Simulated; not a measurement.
# Mg2Ge, PBE: a self-consistent calculation at fixed positions

Program: an electronic-structure code (development build), plane waves with its own PAW datasets. The cell is a known structure type with other elements put in, at an estimated volume. It was generated, and needn't be a real material.

## Input

Lengths are in Å, energies in eV and positions fractional. Keys for the starting density, mixing and convergence are left out.

```yaml
crystal:
  lattice:
    - [0.0, 3.27799, 3.27799]
    - [3.27799, 0.0, 3.27799]
    - [3.27799, 3.27799, 0.0]
  atoms:
    - { symbol: Mg, position: [0.25, 0.25, 0.25] }
    - { symbol: Mg, position: [0.75, 0.75, 0.75] }
    - { symbol: Ge, position: [0.0, 0.0, 0.0] }
kpoints:
  mp_grid: { grid: [5, 5, 5], shift: [0.0, 0.0, 0.0] }
magnetization:
  spin_polarized: false
scf:
  occupations: { method: cold, width: 0.0105 }
  lower_state_search: "off"
hamiltonian:
  pseudopotentials: { kind: paw }
  xc: pbe
basis:
  ecutwfc: 420
```

## Result

- Free energy: -8143.3088 eV per cell, -2714.4363 eV per atom (its zero depends on the PAW datasets)
- Energy extrapolated to zero smearing: -8143.3088 eV per cell
- Valence electrons: 34
- k-points at the start of the run: 10
- Spin: not polarised

Electrons near each atom are the smooth valence density's integral over a sphere (radii in Å: Mg 1.40, Ge 1.40). The spheres may overlap, only waves up to 11 Å⁻¹ are summed, and the values aren't ionic charges.

| Atom | Electrons |
|---|---|
| Mg 1 | 8.83 |
| Mg 2 | 8.83 |
| Ge 3 | 13.01 |

Long-wave Fourier components of the smooth valence density, as its integral over the cell times exp(-iG·r), in electrons:

| h k l | d, Å | Re | Im |
|---|---|---|---|
| 1 1 1 | 3.785 | 11.0 | 0.00 |
| 0 0 1 | 3.785 | 11.0 | 0.00 |
| 0 1 0 | 3.785 | 11.0 | 0.00 |
| 1 0 0 | 3.785 | 11.0 | 0.00 |
| 0 1 1 | 3.278 | -4.42 | 0.00 |
| 1 0 1 | 3.278 | -4.42 | 0.00 |
| 1 1 0 | 3.278 | -4.42 | 0.00 |
| 1 1 2 | 2.318 | 20.6 | 0.00 |
| 1 2 1 | 2.318 | 20.6 | 0.00 |
| 1 -1 0 | 2.318 | 20.6 | 0.00 |
| 2 1 1 | 2.318 | 20.6 | 0.00 |
| 0 1 -1 | 2.318 | 20.6 | 0.00 |
| 1 0 -1 | 2.318 | 20.6 | 0.00 |
| 0 1 2 | 1.977 | 7.09 | 0.00 |

This state isn't known to be the ground state.
